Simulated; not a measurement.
# O4CaGeLi2, a composed functional: a self-consistent calculation at fixed positions

Program: an electronic-structure code (development build), plane waves with its own PAW datasets. The cell is strained, with displaced atoms. It was generated, and needn't be a real material.

## Input

Lengths are in Å, energies in eV and positions fractional. Keys for the starting density, mixing and convergence are left out.

```yaml
crystal:
  lattice:
    - [-2.524688, 2.528363, 3.329364]
    - [2.503355, -2.599598, 3.368263]
    - [2.623898, 2.698807, -3.384894]
  atoms:
    - { symbol: O, position: [0.352989, 0.349301, 0.396736] }
    - { symbol: O, position: [0.639677, 0.039126, 0.988514] }
    - { symbol: O, position: [0.960605, 0.95136, 0.609036] }
    - { symbol: O, position: [0.030898, 0.630095, 0.960945] }
    - { symbol: Ca, position: [0.497707, 0.49801, 0.00449] }
    - { symbol: Ge, position: [0.991406, 0.985723, 0.985377] }
    - { symbol: Li, position: [0.746891, 0.251513, 0.49724] }
    - { symbol: Li, position: [0.269765, 0.753006, 0.508282] }
kpoints:
  mp_grid: { grid: [5, 5, 5], shift: [0.5, 0.0, 0.0] }
magnetization:
  spin_polarized: false
scf:
  occupations: { method: methfessel_paxton, width: 0.0229 }
  lower_state_search: "off"
hamiltonian:
  pseudopotentials: { kind: paw }
  xc:
    exchange: { pbe: { weight: 1.0, kappa: 0.815, mu: 0.1229 } }
    correlation: lyp
basis:
  ecutwfc: 420
```

## Result

- Free energy: -8693.3378 eV per cell, -1086.6672 eV per atom (its zero depends on the PAW datasets)
- Energy extrapolated to zero smearing: -8693.3378 eV per cell
- Valence electrons: 54
- k-points at the start of the run: 63
- Spin: not polarised

Electrons near each atom are the smooth valence density's integral over a sphere (radii in Å: O 0.95, Ca 1.40, Ge 1.40, Li 1.40). The spheres may overlap, only waves up to 11 Å⁻¹ are summed, and the values aren't ionic charges.

| Atom | Electrons |
|---|---|
| O 1 | 5.70 |
| O 2 | 5.75 |
| O 3 | 5.74 |
| O 4 | 5.77 |
| Ca 5 | 8.48 |
| Ge 6 | 14.90 |
| Li 7 | 3.83 |
| Li 8 | 3.68 |

Long-wave Fourier components of the smooth valence density, as the integral over the cell of the density times exp(-iG·r), in electrons:

| h k l | d, Å | Re | Im |
|---|---|---|---|
| 0 1 -1 | 4.161 | 8.76 | -0.21 |
| 1 0 -1 | 4.081 | 7.75 | -1.48 |
| 1 0 0 | 4.077 | 7.39 | 0.62 |
| 0 1 0 | 4.058 | 7.37 | 0.73 |
| 0 0 1 | 3.730 | 14.9 | 2.62 |
| 1 -1 0 | 3.590 | 14.6 | -0.57 |
| 1 1 -1 | 3.348 | 5.57 | 1.02 |
| 1 -1 1 | 2.612 | 4.72 | -0.42 |
| 1 -1 -1 | 2.562 | 3.71 | 0.25 |
| 1 1 -2 | 2.516 | 17.4 | 13.6 |
| 1 1 0 | 2.468 | 14.9 | 13.8 |
| 0 2 -1 | 2.461 | 16.4 | -12.3 |
| 2 0 -1 | 2.436 | 15.7 | -13.1 |
| 0 1 -2 | 2.244 | 2.20 | 5.75 |

This state isn't known to be the ground state.
